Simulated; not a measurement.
# AuLaBa4Si8, PBE: a self-consistent calculation at fixed positions

Program: an electronic-structure code (development build), plane waves with its own PAW datasets. The cell is a known structure type with other elements put in, then strained and with its atoms displaced. It was generated, and needn't be a real material.

## Input

Lengths are in Å, energies in eV and positions fractional. Keys for the starting density, mixing and convergence are left out.

```yaml
crystal:
  lattice:
    - [-0.047959, 6.55173, -0.072583]
    - [6.642696, -0.047959, -0.005965]
    - [3.305097, 3.34594, -8.717983]
  atoms:
    - { symbol: Au, position: [0.986779, 0.008678, 0.006707] }
    - { symbol: La, position: [0.502606, 0.496297, 0.005028] }
    - { symbol: Ba, position: [0.626812, 0.120039, 0.759894] }
    - { symbol: Ba, position: [0.123148, 0.63063, 0.762683] }
    - { symbol: Ba, position: [0.392801, 0.891594, 0.235032] }
    - { symbol: Ba, position: [0.874329, 0.374776, 0.247344] }
    - { symbol: Si, position: [0.360351, 0.337903, 0.294252] }
    - { symbol: Si, position: [0.621489, 0.637118, 0.711016] }
    - { symbol: Si, position: [0.269501, 0.260076, 0.485677] }
    - { symbol: Si, position: [0.761929, 0.732581, 0.500965] }
    - { symbol: Si, position: [0.245152, 0.245014, 0.998962] }
    - { symbol: Si, position: [0.239255, 0.76201, 0.000478] }
    - { symbol: Si, position: [0.780984, 0.752608, 0.995493] }
    - { symbol: Si, position: [0.75658, 0.223213, 0.01388] }
kpoints:
  mp_grid: { grid: [3, 3, 2], shift: [0.0, 0.5, 0.0] }
magnetization:
  spin_polarized: false
scf:
  occupations: { method: fermi_dirac }
  lower_state_search: "off"
hamiltonian:
  pseudopotentials: { kind: paw }
  xc: pbe
basis:
  ecutwfc: 420
```

## Result

- Free energy: -48271.9106 eV per cell, -3447.9936 eV per atom (its zero depends on the PAW datasets)
- Energy extrapolated to zero smearing: -48271.8117 eV per cell
- Valence electrons: 102
- k-points at the start of the run: 10
- Spin: not polarised

Electrons near each atom are the smooth valence density's integral over a sphere (radii in Å: Au 1.40, La 1.40, Ba 1.40, Si 1.40). The spheres may overlap, only waves up to 11 Å⁻¹ are summed, and the values aren't ionic charges.

| Atom | Electrons |
|---|---|
| Au 1 | 18.56 |
| La 2 | 9.15 |
| Ba 3 | 7.43 |
| Ba 4 | 7.46 |
| Ba 5 | 7.46 |
| Ba 6 | 7.44 |
| Si 7 | 4.13 |
| Si 8 | 3.84 |
| Si 9 | 3.78 |
| Si 10 | 3.52 |
| Si 11 | 3.75 |
| Si 12 | 3.58 |
| Si 13 | 3.82 |
| Si 14 | 4.06 |

Long-wave Fourier components of the smooth valence density, as its integral over the cell times exp(-iG·r), in electrons:

| h k l | d, Å | Re | Im |
|---|---|---|---|
| 0 0 1 | 8.677 | 34.9 | -1.53 |
| 0 1 1 | 6.207 | 4.45 | -1.44 |
| 0 1 0 | 6.199 | 5.73 | -1.60 |
| 1 0 1 | 6.173 | 6.14 | 1.20 |
| 1 0 0 | 6.084 | 4.37 | 2.00 |
| 1 -1 0 | 4.698 | 7.78 | 0.81 |
| 1 1 1 | 4.630 | 8.02 | 1.88 |
| 1 0 2 | 4.384 | 13.9 | 0.77 |
| 0 1 2 | 4.367 | 12.2 | -2.16 |
| 0 1 -1 | 4.358 | 15.0 | 0.40 |
| 0 0 2 | 4.339 | 8.28 | -1.04 |
| 1 0 -1 | 4.290 | 12.2 | 1.14 |
| 1 -1 1 | 4.156 | 13.5 | 1.37 |
| 1 1 2 | 4.114 | 13.3 | -1.18 |

This state isn't known to be the ground state.
